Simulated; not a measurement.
# Cu2Ag2S2, a composed functional: a self-consistent calculation at fixed positions

Program: an electronic-structure code (development build), plane waves with its own PAW datasets. The cell is strained, with displaced atoms. It was generated, and needn't be a real material.

## Input

Lengths are in Å, energies in eV and positions fractional. Keys for the starting density, mixing and convergence are left out.

```yaml
crystal:
  lattice:
    - [2.053923, 3.220634, -0.021471]
    - [1.930707, -3.145051, -0.049525]
    - [0.13935, -0.033778, -8.022656]
  atoms:
    - { symbol: Cu, position: [0.43818, 0.565124, 0.744803] }
    - { symbol: Cu, position: [0.563899, 0.434978, 0.249963] }
    - { symbol: Ag, position: [0.972703, 0.982364, 0.483608] }
    - { symbol: Ag, position: [0.039893, 4.0e-05, 0.994091] }
    - { symbol: S, position: [0.787626, 0.21504, 0.745763] }
    - { symbol: S, position: [0.20579, 0.786761, 0.24756] }
kpoints:
  mp_grid: { grid: [4, 4, 1], shift: [0, 0, 0] }
magnetization:
  spin_polarized: false
scf:
  occupations: { method: fermi_dirac }
hamiltonian:
  pseudopotentials: { kind: paw }
  xc:
    exchange: pbe
    correlation: pbe
    exx: { coeff: 0.344, omega: 0.138 }
basis:
  ecutwfc: 420
```

## Result

The hybrid ran on the mesh above. Its free energy and density were then corrected to a 5×5×3 mesh, by adding the change that a PBE run showed between the two meshes.

- Free energy: -30244.7025 eV per cell, -5040.7838 eV per atom (its zero depends on the PAW datasets)
- Valence electrons: 88
- k-points at the start of the run: 10
- Spin: not polarised

Electrons near each atom are the smooth valence density's integral over a sphere (radii in Å: Cu 1.40, Ag 1.40, S 1.32). The spheres may overlap, only waves up to 11 Å⁻¹ are summed, and the values aren't ionic charges.

| Atom | Electrons |
|---|---|
| Cu 1 | 18.96 |
| Cu 2 | 18.97 |
| Ag 3 | 18.11 |
| Ag 4 | 18.09 |
| S 5 | 5.62 |
| S 6 | 5.73 |

Long-wave Fourier components of the smooth valence density, as the integral over the cell of the density times exp(-iG·r), in electrons:

| h k l | d, Å | Re | Im |
|---|---|---|---|
| 0 0 1 | 8.019 | -0.57 | -1.18 |
| 0 0 2 | 4.009 | -10.6 | 2.77 |
| 1 0 0 | 3.434 | 0.12 | -0.84 |
| 0 1 0 | 3.317 | 0.39 | 1.50 |
| 1 0 1 | 3.187 | 6.58 | -6.50 |
| 1 -1 0 | 3.181 | 41.6 | -2.74 |
| 1 0 -1 | 3.128 | -6.08 | -4.33 |
| 0 1 1 | 3.104 | -5.68 | -2.39 |
| 0 1 -1 | 3.029 | 6.93 | -0.64 |
| 1 -1 -1 | 2.967 | 22.5 | -3.47 |
| 1 -1 1 | 2.947 | -23.7 | -5.01 |
| 0 0 3 | 2.673 | 1.90 | -2.18 |
| 1 0 2 | 2.642 | 46.0 | 2.80 |
| 0 1 2 | 2.600 | 46.5 | 5.15 |

This state isn't known to be the ground state.
